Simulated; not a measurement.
# Ga2Nb, r2SCAN +U: a self-consistent calculation at fixed positions

Program: an electronic-structure code (development build), plane waves with its own PAW datasets. The cell is a known structure type with other elements put in, at an estimated volume. It was generated, and needn't be a real material.

## Input

Lengths are in Å, energies in eV and positions fractional. Keys for the starting density, mixing and convergence are left out.

```yaml
crystal:
  lattice:
    - [4.04822764, 0.0, 0.0]
    - [-2.02411432, 3.50587214, 0.0]
    - [0.0, 0.0, 3.92624746]
  atoms:
    - { symbol: Ga, position: [0.3333, 0.6667, 0.5] }
    - { symbol: Ga, position: [0.6666, 0.3333, 0.5] }
    - { symbol: Nb, position: [0.0, 0.0, 0.0] }
kpoints:
  mp_grid: { grid: [5, 5, 5], shift: [0.0, 0.0, 0.0] }
magnetization:
  spin_polarized: false
scf:
  occupations: { method: fermi_dirac }
  lower_state_search: "off"
hamiltonian:
  pseudopotentials: { kind: paw }
  xc: r2scan
  hubbard:
    projectors: all-electron-ortho-atomic
    sites: [{ species: Nb, l: d, u_eff: 3.88 }]
basis:
  ecutwfc: 500
```

## Result

- Free energy: -12139.1278 eV per cell, -4046.3759 eV per atom (its zero depends on the PAW datasets)
- Energy extrapolated to zero smearing: -12139.1100 eV per cell
- Valence electrons: 39
- k-points at the start of the run: 27
- Spin: not polarised

Electrons near each atom are the smooth valence density's integral over a sphere (radii in Å: Ga 1.40, Nb 1.40). The spheres may overlap, only waves up to 11 Å⁻¹ are summed, and the values aren't ionic charges.

| Atom | Electrons |
|---|---|
| Ga 1 | 12.32 |
| Ga 2 | 12.32 |
| Nb 3 | 10.94 |

Eigenvalues of the Hubbard occupation matrices (for one spin):

- Nb 3 4d: 0.23 0.39 0.39 0.55 0.55

Long-wave Fourier components of the smooth valence density, as its integral over the cell times exp(-iG·r), in electrons:

| h k l | d, Å | Re | Im |
|---|---|---|---|
| 0 0 1 | 3.926 | -12.0 | 0.00 |
| 0 1 0 | 3.506 | -2.04 | 0.00 |
| 1 0 0 | 3.506 | -2.05 | 0.00 |
| 1 -1 0 | 3.506 | -2.05 | 0.00 |
| 0 1 1 | 2.615 | 14.0 | 0.00 |
| 0 1 -1 | 2.615 | 14.0 | 0.00 |
| 1 0 1 | 2.615 | 14.0 | 0.00 |
| 1 0 -1 | 2.615 | 14.0 | 0.00 |
| 1 -1 1 | 2.615 | 14.0 | 0.00 |
| 1 -1 -1 | 2.615 | 14.0 | 0.00 |
| 1 1 0 | 2.024 | 17.7 | 0.00 |
| 1 -2 0 | 2.024 | 17.7 | 0.00 |
| 2 -1 0 | 2.024 | 17.7 | 0.01 |
| 0 0 2 | 1.963 | 17.1 | 0.00 |

This state isn't known to be the ground state.
